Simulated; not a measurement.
# Au4Be2, PBE: a self-consistent calculation at fixed positions

Program: an electronic-structure code (development build), plane waves with its own PAW datasets. The cell is a known structure type with other elements put in, at an estimated volume. It was generated, and needn't be a real material.

## Input

Lengths are in Å, energies in eV and positions fractional. Keys for the starting density, mixing and convergence are left out.

```yaml
crystal:
  lattice:
    - [0.0, 0.0, 4.695063]
    - [4.687283, 0.0, 0.0]
    - [2.343642, 4.401767, -2.347531]
  atoms:
    - { symbol: Au, position: [0.11811, 0.1032, 0.23622] }
    - { symbol: Au, position: [0.88189, 0.8968, 0.76378] }
    - { symbol: Au, position: [0.38189, 0.33942, 0.76378] }
    - { symbol: Au, position: [0.61811, 0.66058, 0.23622] }
    - { symbol: Be, position: [0.25, 0.0, 0.0] }
    - { symbol: Be, position: [0.75, 0.0, 0.0] }
kpoints:
  mp_grid: { grid: [4, 4, 4], shift: [0.0, 0.0, 0.5] }
magnetization:
  spin_polarized: false
scf:
  occupations: { method: fermi_dirac, width: 0.0422 }
  lower_state_search: "off"
hamiltonian:
  pseudopotentials: { kind: paw }
  xc: pbe
basis:
  ecutwfc: 420
```

## Result

- Free energy: -52775.2617 eV per cell, -8795.8770 eV per atom (its zero depends on the PAW datasets)
- Energy extrapolated to zero smearing: -52775.2561 eV per cell
- Valence electrons: 80
- k-points at the start of the run: 17
- Spin: not polarised

Electrons near each atom are the smooth valence density's integral over a sphere (radii in Å: Au 1.40, Be 1.31). The spheres may overlap, only waves up to 11 Å⁻¹ are summed, and the values aren't ionic charges.

| Atom | Electrons |
|---|---|
| Au 1 | 18.13 |
| Au 2 | 18.13 |
| Au 3 | 18.13 |
| Au 4 | 18.13 |
| Be 5 | 5.96 |
| Be 6 | 5.96 |

Long-wave Fourier components of the smooth valence density, as its integral over the cell times exp(-iG·r), in electrons:

| h k l | d, Å | Re | Im |
|---|---|---|---|
| 0 0 1 | 4.402 | 7.79 | 0.00 |
| 0 1 0 | 4.137 | 10.1 | 0.00 |
| 0 1 1 | 4.137 | 10.1 | 0.00 |
| 1 1 1 | 2.649 | -40.5 | 0.00 |
| 1 1 -1 | 2.649 | 40.5 | 0.00 |
| 1 -1 0 | 2.649 | 40.5 | 0.00 |
| 1 -1 -2 | 2.649 | -40.5 | 0.00 |
| 0 1 2 | 2.487 | -3.61 | 0.00 |
| 0 1 -1 | 2.487 | -3.61 | 0.00 |
| 2 0 -1 | 2.348 | 35.3 | 0.00 |
| 0 2 1 | 2.344 | -32.7 | 0.00 |
| 0 0 2 | 2.201 | -31.8 | 0.00 |
| 2 0 0 | 2.071 | 2.32 | 0.00 |
| 2 0 -2 | 2.071 | 2.32 | 0.00 |

This state isn't known to be the ground state.
